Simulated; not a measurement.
# P2Ni2Sr, PBE: a self-consistent calculation at fixed positions

Program: an electronic-structure code (development build), plane waves with its own PAW datasets. The cell is disordered. It was generated, and needn't be a real material.

## Input

Lengths are in Å, energies in eV and positions fractional. Keys for the starting density, mixing and convergence are left out.

```yaml
crystal:
  lattice:
    - [3.987957, -0.119328, 0.512957]
    - [0.484982, 4.625036, 0.43368]
    - [-0.276194, 0.408051, 4.286298]
  atoms:
    - { symbol: P, position: [0.655626, 0.95246, 0.307763] }
    - { symbol: P, position: [0.088409, 0.102539, 0.956298] }
    - { symbol: Ni, position: [0.061939, 0.261513, 0.429236] }
    - { symbol: Ni, position: [0.07739, 0.750252, 0.608854] }
    - { symbol: Sr, position: [0.567224, 0.505652, 0.013279] }
kpoints:
  mp_grid: { grid: [5, 4, 4], shift: [0.5, 0.5, 0.5] }
magnetization:
  spin_polarized: false
scf:
  occupations: { method: gaussian, width: 0.0105 }
  lower_state_search: "off"
hamiltonian:
  pseudopotentials: { kind: paw }
  xc: pbe
basis:
  ecutwfc: 420
```

## Result

- Free energy: -16734.9688 eV per cell, -3346.9938 eV per atom (its zero depends on the PAW datasets)
- Energy extrapolated to zero smearing: -16734.9686 eV per cell
- Valence electrons: 56
- k-points at the start of the run: 40
- Spin: not polarised

Electrons near each atom are the smooth valence density's integral over a sphere (radii in Å: P 1.39, Ni 1.38, Sr 1.40). The spheres may overlap, only waves up to 11 Å⁻¹ are summed, and the values aren't ionic charges.

| Atom | Electrons |
|---|---|
| P 1 | 4.76 |
| P 2 | 4.82 |
| Ni 3 | 17.94 |
| Ni 4 | 17.78 |
| Sr 5 | 8.38 |

Long-wave Fourier components of the smooth valence density, as the integral over the cell of the density times exp(-iG·r), in electrons:

| h k l | d, Å | Re | Im |
|---|---|---|---|
| 0 1 0 | 4.582 | -2.35 | -0.70 |
| 0 0 1 | 4.240 | -17.7 | 0.56 |
| 1 0 0 | 4.004 | 22.7 | -9.46 |
| 0 1 1 | 3.425 | -17.8 | -0.13 |
| 1 1 0 | 3.135 | 3.87 | -2.89 |
| 1 0 1 | 2.980 | -19.6 | 13.9 |
| 1 -1 0 | 2.907 | 3.19 | 0.88 |
| 0 1 -1 | 2.872 | 10.6 | 0.98 |
| 1 0 -1 | 2.846 | -25.9 | 6.17 |
| 1 1 1 | 2.733 | -6.19 | 5.37 |
| 1 -1 -1 | 2.490 | -7.38 | 1.33 |
| 1 1 -1 | 2.352 | 14.4 | -7.17 |
| 1 -1 1 | 2.315 | 16.6 | -8.14 |
| 0 2 0 | 2.291 | -19.3 | 1.20 |

This state isn't known to be the ground state. Spin polarisation was switched off, and a magnetic state may lie much lower.
